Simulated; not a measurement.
# MgN2Be2, PBE: a self-consistent calculation at fixed positions

Program: an electronic-structure code (development build), plane waves with its own PAW datasets. The cell matches entry 1535035 of the Crystallography Open Database, at 1.042 times its volume per atom.

## Input

Lengths are in Å, energies in eV and positions fractional. Keys for the starting density, mixing and convergence are left out.

```yaml
crystal:
  lattice:
    - [1.497949, 2.594518, 0.0]
    - [-1.497949, 2.594518, 0.0]
    - [0.0, 0.0, 5.157895]
  atoms:
    - { symbol: Mg, position: [0.0, 0.0, 0.0] }
    - { symbol: "N", position: [0.33333, 0.33334, 0.2759] }
    - { symbol: "N", position: [0.66667, 0.66666, 0.7241] }
    - { symbol: Be, position: [0.33333, 0.33334, 0.622] }
    - { symbol: Be, position: [0.66667, 0.66666, 0.378] }
kpoints:
  mp_grid: { grid: [7, 7, 4], shift: [0.0, 0.0, 0.5] }
magnetization:
  spin_polarized: false
scf:
  occupations: { method: fermi_dirac }
  lower_state_search: "off"
hamiltonian:
  pseudopotentials: { kind: paw }
  xc: pbe
basis:
  ecutwfc: 420
```

## Result

- Free energy: -2882.4400 eV per cell, -576.4880 eV per atom (its zero depends on the PAW datasets)
- Energy extrapolated to zero smearing: -2882.4400 eV per cell
- Valence electrons: 24
- k-points at the start of the run: 24
- Spin: not polarised

Electrons near each atom are the smooth valence density's integral over a sphere (radii in Å: Mg 1.40, N 1.02, Be 1.31). The spheres may overlap, only waves up to 11 Å⁻¹ are summed, and the values aren't ionic charges.

| Atom | Electrons |
|---|---|
| Mg 1 | 9.51 |
| N 2 | 5.08 |
| N 3 | 5.08 |
| Be 4 | 3.37 |
| Be 5 | 3.37 |

Long-wave Fourier components of the smooth valence density, as the integral over the cell of the density times exp(-iG·r), in electrons:

| h k l | d, Å | Re | Im |
|---|---|---|---|
| 0 0 1 | 5.158 | 5.27 | 0.00 |
| 0 1 0 | 2.595 | 3.18 | 0.00 |
| 1 0 0 | 2.595 | 3.18 | 0.00 |
| 1 1 0 | 2.595 | 3.18 | 0.00 |
| 0 0 2 | 2.579 | 0.82 | 0.00 |
| 0 1 1 | 2.318 | 2.61 | 0.00 |
| 0 1 -1 | 2.318 | 11.2 | 0.00 |
| 1 0 1 | 2.318 | 2.61 | 0.00 |
| 1 0 -1 | 2.318 | 11.2 | 0.00 |
| 1 1 1 | 2.318 | 11.2 | 0.00 |
| 1 1 -1 | 2.318 | 2.61 | 0.00 |
| 0 1 2 | 1.829 | 7.96 | 0.00 |
| 0 1 -2 | 1.829 | 6.16 | 0.00 |
| 1 0 2 | 1.829 | 7.96 | 0.00 |

This state isn't known to be the ground state.
